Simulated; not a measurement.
# Pd3LuB2Sc3Sn, LDA: a self-consistent calculation at fixed positions

Program: an electronic-structure code (development build), plane waves with its own PAW datasets. The cell is a stack of two films. It was generated, and needn't be a real material.

## Input

Lengths are in Å, energies in eV and positions fractional. Keys for the starting density, mixing and convergence are left out.

```yaml
crystal:
  lattice:
    - [4.424932, 0.000897, 0.00052]
    - [0.000897, 4.426004, 0.000157]
    - [0.001139, 0.000343, 9.689035]
  atoms:
    - { symbol: Pd, position: [0.07673, 0.340431, 0.291618] }
    - { symbol: Pd, position: [0.031976, 0.812762, 0.087061] }
    - { symbol: Pd, position: [0.591815, 0.903734, 0.286729] }
    - { symbol: Lu, position: [0.547443, 0.403149, 0.108295] }
    - { symbol: B, position: [0.040483, 0.889657, 0.280921] }
    - { symbol: Sc, position: [0.194614, 0.391888, 0.82159] }
    - { symbol: Sc, position: [0.734249, 0.428198, 0.553573] }
    - { symbol: Sc, position: [0.225598, 0.916664, 0.521347] }
    - { symbol: Sn, position: [0.722541, 0.851052, 0.825024] }
    - { symbol: B, position: [0.230324, 0.385223, 0.536282] }
kpoints:
  mp_grid: { grid: [4, 4, 2], shift: [0.5, 0.5, 0.0] }
magnetization:
  spin_polarized: false
scf:
  occupations: { method: gaussian, width: 0.016 }
  lower_state_search: "off"
hamiltonian:
  pseudopotentials: { kind: paw }
  xc: lda
basis:
  ecutwfc: 420
```

## Result

- Free energy: -47475.2829 eV per cell, -4747.5283 eV per atom (its zero depends on the PAW datasets)
- Energy extrapolated to zero smearing: -47475.2825 eV per cell
- Valence electrons: 132
- k-points at the start of the run: 16
- Spin: not polarised

Electrons near each atom are the smooth valence density's integral over a sphere (radii in Å: Pd 1.40, Lu 1.40, B 1.15, Sc 1.40, Sn 1.40). The spheres may overlap, only waves up to 11 Å⁻¹ are summed, and the values aren't ionic charges.

| Atom | Electrons |
|---|---|
| Pd 1 | 17.50 |
| Pd 2 | 17.50 |
| Pd 3 | 17.51 |
| Lu 4 | 22.90 |
| B 5 | 3.29 |
| Sc 6 | 9.40 |
| Sc 7 | 9.71 |
| Sc 8 | 9.85 |
| Sn 9 | 12.31 |
| B 10 | 2.91 |

Long-wave Fourier components of the smooth valence density, as its integral over the cell times exp(-iG·r), in electrons:

| h k l | d, Å | Re | Im |
|---|---|---|---|
| 0 0 1 | 9.689 | 12.1 | -33.7 |
| 0 0 2 | 4.845 | -12.1 | -11.9 |
| 0 1 0 | 4.426 | -7.45 | 1.62 |
| 1 0 0 | 4.425 | -0.86 | 4.35 |
| 0 1 1 | 4.026 | -12.3 | 5.77 |
| 0 1 -1 | 4.026 | -2.64 | 5.48 |
| 1 0 1 | 4.025 | -4.64 | 9.14 |
| 1 0 -1 | 4.025 | -3.72 | 2.76 |
| 0 1 2 | 3.268 | -7.47 | 18.3 |
| 1 0 2 | 3.268 | 3.07 | 3.26 |
| 0 1 -2 | 3.268 | -3.28 | -11.5 |
| 1 0 -2 | 3.267 | -1.95 | -12.7 |
| 0 0 3 | 3.230 | -17.9 | -2.25 |
| 1 1 0 | 3.130 | -4.47 | 7.08 |

This state isn't known to be the ground state.
